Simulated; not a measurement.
# B6Pr8Zn2, r2SCAN: a self-consistent calculation at fixed positions

Program: an electronic-structure code (development build), plane waves with its own PAW datasets. The cell is a known structure type with other elements put in, then strained and with its atoms displaced. It was generated, and needn't be a real material.

## Input

Lengths are in Å, energies in eV and positions fractional. Keys for the starting density, mixing and convergence are left out.

```yaml
crystal:
  lattice:
    - [3.36471, 0.117756, -0.036116]
    - [0.974794, 27.976513, -0.560141]
    - [-0.036371, -0.068144, 3.359422]
  atoms:
    - { symbol: B, position: [0.985539, 0.12795, 0.032806] }
    - { symbol: B, position: [0.005372, 0.876961, 0.990883] }
    - { symbol: Pr, position: [0.018461, 0.302602, 0.981829] }
    - { symbol: Pr, position: [0.037317, 0.69167, 0.990908] }
    - { symbol: B, position: [0.938253, 0.234583, 0.479566] }
    - { symbol: B, position: [0.001839, 0.761605, 0.474314] }
    - { symbol: Pr, position: [0.529455, 0.806205, 0.981518] }
    - { symbol: Pr, position: [0.498321, 0.19687, 0.050295] }
    - { symbol: Pr, position: [0.462005, 0.919104, 0.472147] }
    - { symbol: Pr, position: [0.477733, 0.083932, 0.569289] }
    - { symbol: Zn, position: [0.494787, 0.506511, 0.015702] }
    - { symbol: Pr, position: [0.989316, 0.417613, 0.489485] }
    - { symbol: Pr, position: [0.009981, 0.582807, 0.468555] }
    - { symbol: B, position: [0.47923, 0.62372, 0.975237] }
    - { symbol: B, position: [0.499127, 0.377497, 0.992727] }
    - { symbol: Zn, position: [0.01077, 0.998725, 0.031758] }
kpoints:
  mp_grid: { grid: [5, 1, 5], shift: [0.5, 0.5, 0.5] }
magnetization:
  spin_polarized: false
scf:
  occupations: { method: gaussian, width: 0.0893 }
  lower_state_search: standard
hamiltonian:
  pseudopotentials: { kind: paw }
  xc: r2scan
basis:
  ecutwfc: 500
```

## Result

- Free energy: -63166.6580 eV per cell, -3947.9161 eV per atom (its zero depends on the PAW datasets)
- Energy extrapolated to zero smearing: -63166.5339 eV per cell
- Valence electrons: 146
- k-points at the start of the run: 13
- Spin: not polarised

Electrons near each atom are the smooth valence density's integral over a sphere (radii in Å: B 1.15, Pr 1.40, Zn 1.40). The spheres may overlap, only waves up to 11 Å⁻¹ are summed, and the values aren't ionic charges.

| Atom | Electrons |
|---|---|
| B 1 | 2.69 |
| B 2 | 2.68 |
| Pr 3 | 10.60 |
| Pr 4 | 10.68 |
| B 5 | 2.80 |
| B 6 | 2.67 |
| Pr 7 | 10.61 |
| Pr 8 | 10.73 |
| Pr 9 | 10.56 |
| Pr 10 | 10.52 |
| Zn 11 | 11.10 |
| Pr 12 | 10.53 |
| Pr 13 | 10.58 |
| B 14 | 2.77 |
| B 15 | 2.66 |
| Zn 16 | 11.10 |

Long-wave Fourier components of the smooth valence density, as its integral over the cell times exp(-iG·r), in electrons:

| h k l | d, Å | Re | Im |
|---|---|---|---|
| 0 1 0 | 27.909 | 0.35 | 0.12 |
| 0 2 0 | 13.954 | 4.87 | -1.50 |
| 0 3 0 | 9.303 | -1.30 | 3.46 |
| 0 4 0 | 6.977 | 3.50 | -0.21 |
| 0 5 0 | 5.582 | 2.85 | 0.93 |
| 0 6 0 | 4.652 | -2.48 | -0.70 |
| 0 7 0 | 3.987 | -2.24 | 5.66 |
| 0 8 0 | 3.489 | -11.3 | -2.91 |
| 1 1 0 | 3.362 | -6.41 | -1.05 |
| 1 0 0 | 3.358 | 3.55 | -3.95 |
| 0 0 1 | 3.357 | 21.9 | -3.38 |
| 0 1 -1 | 3.349 | 0.16 | -0.21 |
| 0 1 1 | 3.317 | -0.41 | 1.17 |
| 1 2 0 | 3.317 | -4.62 | -1.35 |

This state isn't known to be the ground state.
